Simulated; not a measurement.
# TmS2Rb, PBE: a self-consistent calculation at fixed positions

Program: an electronic-structure code (development build), plane waves with its own PAW datasets. The cell is strained, with displaced atoms. It was generated, and needn't be a real material.

## Input

Lengths are in Å, energies in eV and positions fractional. Keys for the starting density, mixing and convergence are left out.

```yaml
crystal:
  lattice:
    - [1.989948, 3.513659, 0.071484]
    - [-2.048295, 3.547345, 0.1312]
    - [-2.14193, 1.415274, 7.849254]
  atoms:
    - { symbol: Tm, position: [0.528659, 0.930593, 0.502901] }
    - { symbol: S, position: [0.241798, 0.600904, 0.679306] }
    - { symbol: S, position: [0.813712, 0.461003, 0.338425] }
    - { symbol: Rb, position: [0.991726, 0.992807, 0.034764] }
kpoints:
  mp_grid: { grid: [5, 5, 3], shift: [0.5, 0.0, 0.0] }
magnetization:
  spin_polarized: true
scf:
  occupations: { method: fermi_dirac }
hamiltonian:
  pseudopotentials: { kind: paw }
  xc: pbe
basis:
  ecutwfc: 420
```

## Result

- Free energy: -17988.8872 eV per cell, -4497.2218 eV per atom (its zero depends on the PAW datasets)
- Energy extrapolated to zero smearing: -17988.7978 eV per cell
- Valence electrons: 44
- k-points at the start of the run: 38
- Spin: collinear
- Total spin moment of the cell: about 2.0 μB

Electrons near each atom are the smooth valence density's integral over a sphere (radii in Å: Tm 1.40, S 1.32, Rb 1.40). The spheres may overlap, only waves up to 11 Å⁻¹ are summed, and the values aren't ionic charges. The spin moments are the program's own, from other spheres that don't overlap.

| Atom | Electrons | Spin moment, μB |
|---|---|---|
| Tm 1 | 20.97 | 1.71 |
| S 2 | 5.43 | 0.08 |
| S 3 | 5.46 | 0.07 |
| Rb 4 | 7.47 | 0.00 |

Long-wave Fourier components of the smooth valence density, as its integral over the cell times exp(-iG·r), in electrons:

| h k l | d, Å | Re | Im |
|---|---|---|---|
| 0 0 1 | 7.774 | -19.0 | -0.97 |
| 0 0 2 | 3.887 | 18.5 | -2.47 |
| 0 1 1 | 3.515 | -10.2 | -7.87 |
| 1 1 0 | 3.457 | -10.1 | -4.36 |
| 1 0 0 | 3.444 | -10.2 | 3.02 |
| 1 1 1 | 3.429 | 15.4 | 6.04 |
| 1 0 -1 | 3.332 | 14.8 | -0.66 |
| 0 1 0 | 3.327 | 14.1 | 8.37 |
| 0 1 2 | 3.091 | 23.3 | 3.09 |
| 1 0 1 | 2.993 | 23.4 | -4.69 |
| 1 1 -1 | 2.944 | 22.5 | 4.20 |
| 1 1 2 | 2.893 | -8.11 | -6.35 |
| 1 0 -2 | 2.785 | -8.25 | 3.68 |
| 0 1 -1 | 2.744 | -6.20 | -6.15 |

This state isn't known to be the ground state. An open f shell has many self-consistent states, and a run often ends in a higher one.
